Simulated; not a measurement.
# Ru4Se8, PBEsol: a self-consistent calculation at fixed positions

Program: an electronic-structure code (development build), plane waves with its own PAW datasets. The cell is a known structure type with other elements put in, at an estimated volume. It was generated, and needn't be a real material.

## Input

Lengths are in Å, energies in eV and positions fractional. Keys for the starting density, mixing and convergence are left out.

```yaml
crystal:
  lattice:
    - [6.001191, 0.0, 0.0]
    - [0.0, 6.001191, 0.0]
    - [0.0, 0.0, 6.001191]
  atoms:
    - { symbol: Ru, position: [0.0, 0.0, 0.0] }
    - { symbol: Ru, position: [0.5, 0.0, 0.5] }
    - { symbol: Ru, position: [0.5, 0.5, 0.0] }
    - { symbol: Ru, position: [0.0, 0.5, 0.5] }
    - { symbol: Se, position: [0.38831, 0.38831, 0.38831] }
    - { symbol: Se, position: [0.11169, 0.61169, 0.88831] }
    - { symbol: Se, position: [0.88831, 0.11169, 0.61169] }
    - { symbol: Se, position: [0.61169, 0.88831, 0.11169] }
    - { symbol: Se, position: [0.61169, 0.61169, 0.61169] }
    - { symbol: Se, position: [0.88831, 0.38831, 0.11169] }
    - { symbol: Se, position: [0.11169, 0.88831, 0.38831] }
    - { symbol: Se, position: [0.38831, 0.11169, 0.88831] }
kpoints:
  mp_grid: { grid: [3, 3, 3], shift: [0.0, 0.0, 0.0] }
magnetization:
  spin_polarized: false
scf:
  occupations: { method: fermi_dirac }
  lower_state_search: "off"
hamiltonian:
  pseudopotentials: { kind: paw }
  xc: pbesol
basis:
  ecutwfc: 420
```

## Result

- Free energy: -66664.7242 eV per cell, -5555.3937 eV per atom (its zero depends on the PAW datasets)
- Energy extrapolated to zero smearing: -66664.7228 eV per cell
- Valence electrons: 192
- k-points at the start of the run: 4
- Spin: not polarised

Electrons near each atom are the smooth valence density's integral over a sphere (radii in Å: Ru 1.40, Se 1.40). The spheres may overlap, only waves up to 11 Å⁻¹ are summed, and the values aren't ionic charges.

| Atom | Electrons |
|---|---|
| Ru 1 | 15.33 |
| Ru 2 | 15.33 |
| Ru 3 | 15.33 |
| Ru 4 | 15.33 |
| Se 5 | 15.25 |
| Se 6 | 15.25 |
| Se 7 | 15.25 |
| Se 8 | 15.25 |
| Se 9 | 15.25 |
| Se 10 | 15.25 |
| Se 11 | 15.25 |
| Se 12 | 15.25 |

Long-wave Fourier components of the smooth valence density, as its integral over the cell times exp(-iG·r), in electrons:

| h k l | d, Å | Re | Im |
|---|---|---|---|
| 1 1 1 | 3.465 | 1.65 | 0.00 |
| 1 1 -1 | 3.465 | 1.65 | 0.00 |
| 1 -1 1 | 3.465 | 1.65 | 0.00 |
| 1 -1 -1 | 3.465 | 1.65 | 0.00 |
| 0 0 2 | 3.001 | 53.1 | 0.00 |
| 0 2 0 | 3.001 | 53.1 | 0.00 |
| 2 0 0 | 3.001 | 53.1 | 0.00 |
| 0 2 1 | 2.684 | 50.9 | 0.00 |
| 0 2 -1 | 2.684 | -50.9 | 0.00 |
| 1 0 2 | 2.684 | 50.9 | 0.00 |
| 1 0 -2 | 2.684 | -50.9 | 0.00 |
| 2 1 0 | 2.684 | 50.9 | 0.00 |
| 2 -1 0 | 2.684 | -50.9 | 0.00 |
| 1 1 2 | 2.450 | -36.4 | 0.00 |

This state isn't known to be the ground state.
